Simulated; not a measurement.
# Sn2K2F8, PBE: a self-consistent calculation at fixed positions

Program: an electronic-structure code (development build), plane waves with its own PAW datasets. The cell is a known structure type with other elements put in, then strained and with its atoms displaced. It was generated, and needn't be a real material.

## Input

Lengths are in Å, energies in eV and positions fractional. Keys for the starting density, mixing and convergence are left out.

```yaml
crystal:
  lattice:
    - [5.282858, 0.003251, 0.008496]
    - [0.003251, 5.262442, 0.020306]
    - [0.010372, 0.024792, 6.425283]
  atoms:
    - { symbol: Sn, position: [0.994975, 0.99168, 0.985683] }
    - { symbol: Sn, position: [0.484483, 0.513007, 0.999643] }
    - { symbol: K, position: [0.510282, 0.003222, 0.48813] }
    - { symbol: K, position: [0.983957, 0.516969, 0.500552] }
    - { symbol: F, position: [0.287336, 0.203973, 0.999901] }
    - { symbol: F, position: [0.789264, 0.268606, 0.001206] }
    - { symbol: F, position: [0.69774, 0.775165, 0.989008] }
    - { symbol: F, position: [0.214299, 0.703847, 0.00548] }
    - { symbol: F, position: [0.001691, 0.009559, 0.281827] }
    - { symbol: F, position: [0.482513, 0.477881, 0.721975] }
    - { symbol: F, position: [0.005124, 0.987529, 0.738059] }
    - { symbol: F, position: [0.507675, 0.496071, 0.272595] }
kpoints:
  mp_grid: { grid: [4, 4, 3], shift: [0.0, 0.5, 0.0] }
magnetization:
  spin_polarized: false
scf:
  occupations: { method: fermi_dirac }
  lower_state_search: "off"
hamiltonian:
  pseudopotentials: { kind: paw }
  xc: pbe
basis:
  ecutwfc: 420
```

## Result

- Free energy: -21585.1519 eV per cell, -1798.7627 eV per atom (its zero depends on the PAW datasets)
- Energy extrapolated to zero smearing: -21585.1315 eV per cell
- Valence electrons: 102
- k-points at the start of the run: 24
- Spin: not polarised

Electrons near each atom are the smooth valence density's integral over a sphere (radii in Å: Sn 1.40, K 1.40, F 0.96). The spheres may overlap, only waves up to 11 Å⁻¹ are summed, and the values aren't ionic charges.

| Atom | Electrons |
|---|---|
| Sn 1 | 14.89 |
| Sn 2 | 14.71 |
| K 3 | 7.82 |
| K 4 | 7.82 |
| F 5 | 6.88 |
| F 6 | 6.89 |
| F 7 | 6.94 |
| F 8 | 6.99 |
| F 9 | 6.77 |
| F 10 | 6.83 |
| F 11 | 7.05 |
| F 12 | 6.86 |

Long-wave Fourier components of the smooth valence density, as its integral over the cell times exp(-iG·r), in electrons:

| h k l | d, Å | Re | Im |
|---|---|---|---|
| 0 0 1 | 6.425 | 31.2 | 0.77 |
| 1 0 0 | 5.283 | -0.50 | -0.43 |
| 0 1 0 | 5.262 | 0.35 | 1.07 |
| 1 0 1 | 4.087 | 0.28 | -0.51 |
| 0 1 1 | 4.087 | 0.00 | 1.52 |
| 1 0 -1 | 4.074 | -0.82 | -3.00 |
| 0 1 -1 | 4.056 | 0.94 | 0.27 |
| 1 1 0 | 3.731 | 29.8 | 2.15 |
| 1 -1 0 | 3.726 | 29.5 | 0.47 |
| 1 1 1 | 3.237 | 21.3 | 0.14 |
| 1 -1 -1 | 3.228 | 22.2 | 1.42 |
| 1 -1 1 | 3.219 | 23.2 | 4.94 |
| 1 1 -1 | 3.215 | 25.3 | -0.73 |
| 0 0 2 | 3.213 | 28.3 | 3.62 |

This state isn't known to be the ground state.
